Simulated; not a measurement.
# Tl2Ir2S4, a composed functional: a self-consistent calculation at fixed positions

Program: an electronic-structure code (development build), plane waves with its own PAW datasets. The cell is a known structure type with other elements put in, at an estimated volume. It was generated, and needn't be a real material.

## Input

Lengths are in Å, energies in eV and positions fractional. Keys for the starting density, mixing and convergence are left out.

```yaml
crystal:
  lattice:
    - [0.0, 5.72056071, 0.0]
    - [5.72056071, 0.0, 0.0]
    - [2.86028036, 2.86028036, -5.60260603]
  atoms:
    - { symbol: Tl, position: [0.0, 0.0, 0.0] }
    - { symbol: Tl, position: [0.75, 0.25, 0.5] }
    - { symbol: Ir, position: [0.5, 0.5, 0.0] }
    - { symbol: Ir, position: [0.25, 0.75, 0.5] }
    - { symbol: S, position: [0.375, 0.37885, 0.75] }
    - { symbol: S, position: [0.62115, 0.125, 0.25] }
    - { symbol: S, position: [0.875, 0.87115, 0.75] }
    - { symbol: S, position: [0.12885, 0.625, 0.25] }
kpoints:
  mp_grid: { grid: [4, 4, 3], shift: [0.5, 0.5, 0.0] }
magnetization:
  spin_polarized: false
scf:
  occupations: { method: cold, width: 0.1416 }
  lower_state_search: "off"
hamiltonian:
  pseudopotentials: { kind: paw }
  xc: { exchange: r2scan, correlation: pbesol }
basis:
  ecutwfc: 500
```

## Result

- Free energy: -50501.5004 eV per cell, -6312.6875 eV per atom (its zero depends on the PAW datasets)
- Energy extrapolated to zero smearing: -50501.5040 eV per cell
- Valence electrons: 84
- k-points at the start of the run: 16
- Spin: not polarised

Electrons near each atom are the smooth valence density's integral over a sphere (radii in Å: Tl 1.40, Ir 1.40, S 1.32). The spheres may overlap, only waves up to 11 Å⁻¹ are summed, and the values aren't ionic charges.

| Atom | Electrons |
|---|---|
| Tl 1 | 11.47 |
| Tl 2 | 11.47 |
| Ir 3 | 15.81 |
| Ir 4 | 15.81 |
| S 5 | 5.48 |
| S 6 | 5.48 |
| S 7 | 5.48 |
| S 8 | 5.48 |

Long-wave Fourier components of the smooth valence density, as its integral over the cell times exp(-iG·r), in electrons:

| h k l | d, Å | Re | Im |
|---|---|---|---|
| 0 1 0 | 5.095 | -4.04 | 4.04 |
| 1 0 0 | 5.095 | -4.04 | -4.04 |
| 0 1 1 | 5.095 | -4.04 | -4.04 |
| 1 0 1 | 5.095 | -4.04 | 4.04 |
| 1 1 2 | 3.280 | 36.6 | -11.9 |
| 1 1 0 | 3.280 | 36.6 | 11.9 |
| 1 -1 1 | 3.280 | 36.6 | 11.9 |
| 1 -1 -1 | 3.280 | 36.6 | -11.9 |
| 0 1 2 | 3.127 | -3.06 | 3.06 |
| 0 1 -1 | 3.127 | -3.06 | -3.06 |
| 1 0 2 | 3.127 | -3.06 | -3.06 |
| 1 0 -1 | 3.127 | -3.06 | 3.06 |
| 0 2 1 | 2.860 | 22.7 | 0.00 |
| 2 0 1 | 2.860 | 22.7 | 0.00 |

This state isn't known to be the ground state.
